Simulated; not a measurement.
# Au8Lu3Ge8, a composed functional: a self-consistent calculation at fixed positions

Program: an electronic-structure code (development build), plane waves with its own PAW datasets. The cell is a crystal's, with a point defect. It was generated, and needn't be a real material.

## Input

Lengths are in Å, energies in eV and positions fractional. Keys for the starting density, mixing and convergence are left out.

```yaml
crystal:
  lattice:
    - [4.231507, 0.059944, -6.778657]
    - [-4.249806, 7.372066, -0.076801]
    - [4.200231, -0.09913, 6.758988]
  atoms:
    - { symbol: Au, position: [0.337943, 0.321883, 0.980219] }
    - { symbol: Au, position: [0.334574, 0.831898, 0.977732] }
    - { symbol: Au, position: [0.853524, 0.336733, 0.496084] }
    - { symbol: Au, position: [0.839403, 0.839661, 0.486746] }
    - { symbol: Au, position: [0.149178, 0.159664, 0.516539] }
    - { symbol: Au, position: [0.147048, 0.667429, 0.508158] }
    - { symbol: Au, position: [0.635232, 0.157756, 0.004172] }
    - { symbol: Au, position: [0.664953, 0.668601, 0.022747] }
    - { symbol: Lu, position: [0.000583, 0.992399, 0.991319] }
    - { symbol: Lu, position: [0.993527, 0.491477, 0.997856] }
    - { symbol: Lu, position: [0.50108, 0.993483, 0.497618] }
    - { symbol: Ge, position: [0.031495, 0.337074, 0.281474] }
    - { symbol: Ge, position: [0.039315, 0.828832, 0.293296] }
    - { symbol: Ge, position: [0.535877, 0.343359, 0.798608] }
    - { symbol: Ge, position: [0.541472, 0.829968, 0.791248] }
    - { symbol: Ge, position: [0.460477, 0.16427, 0.212736] }
    - { symbol: Ge, position: [0.451921, 0.671554, 0.197886] }
    - { symbol: Ge, position: [0.968273, 0.163836, 0.717764] }
    - { symbol: Ge, position: [0.959337, 0.668074, 0.711294] }
kpoints:
  mp_grid: { grid: [3, 3, 3], shift: [0.5, 0.0, 0.0] }
magnetization:
  spin_polarized: false
scf:
  occupations: { method: fermi_dirac }
  lower_state_search: "off"
hamiltonian:
  pseudopotentials: { kind: paw }
  xc: { exchange: pbe, correlation: vwn5 }
basis:
  ecutwfc: 420
```

## Result

- Free energy: -185044.4137 eV per cell, -9739.1797 eV per atom (its zero depends on the PAW datasets)
- Energy extrapolated to zero smearing: -185044.2665 eV per cell
- Valence electrons: 339
- k-points at the start of the run: 14
- Spin: not polarised

Electrons near each atom are the smooth valence density's integral over a sphere (radii in Å: Au 1.40, Lu 1.40, Ge 1.40). The spheres may overlap, only waves up to 11 Å⁻¹ are summed, and the values aren't ionic charges.

| Atom | Electrons |
|---|---|
| Au 1 | 18.04 |
| Au 2 | 18.07 |
| Au 3 | 17.99 |
| Au 4 | 18.03 |
| Au 5 | 18.00 |
| Au 6 | 18.04 |
| Au 7 | 18.03 |
| Au 8 | 18.05 |
| Lu 9 | 22.81 |
| Lu 10 | 22.81 |
| Lu 11 | 22.79 |
| Ge 12 | 13.03 |
| Ge 13 | 13.27 |
| Ge 14 | 13.12 |
| Ge 15 | 13.06 |
| Ge 16 | 13.10 |
| Ge 17 | 13.09 |
| Ge 18 | 13.32 |
| Ge 19 | 13.14 |

Long-wave Fourier components of the smooth valence density, as its integral over the cell times exp(-iG·r), in electrons:

| h k l | d, Å | Re | Im |
|---|---|---|---|
| 0 1 0 | 7.351 | 25.3 | 2.55 |
| 1 0 -1 | 6.767 | -20.4 | -3.37 |
| 0 1 -1 | 6.475 | -25.1 | -3.33 |
| 1 0 0 | 6.457 | 25.2 | -0.75 |
| 1 -1 0 | 6.434 | -22.2 | -2.38 |
| 0 0 1 | 6.373 | 24.7 | 3.68 |
| 1 1 -1 | 5.038 | 17.3 | -2.56 |
| 1 -1 -1 | 4.921 | 21.6 | -7.13 |
| 1 -1 1 | 4.216 | 20.0 | 0.14 |
| 0 2 -1 | 4.080 | 17.0 | -0.91 |
| 1 1 0 | 4.055 | -23.8 | -1.72 |
| 1 -2 0 | 4.038 | 21.9 | 1.14 |
| 0 1 1 | 4.003 | -17.6 | -0.61 |
| 2 0 -1 | 3.863 | 17.0 | 0.40 |

This state isn't known to be the ground state.
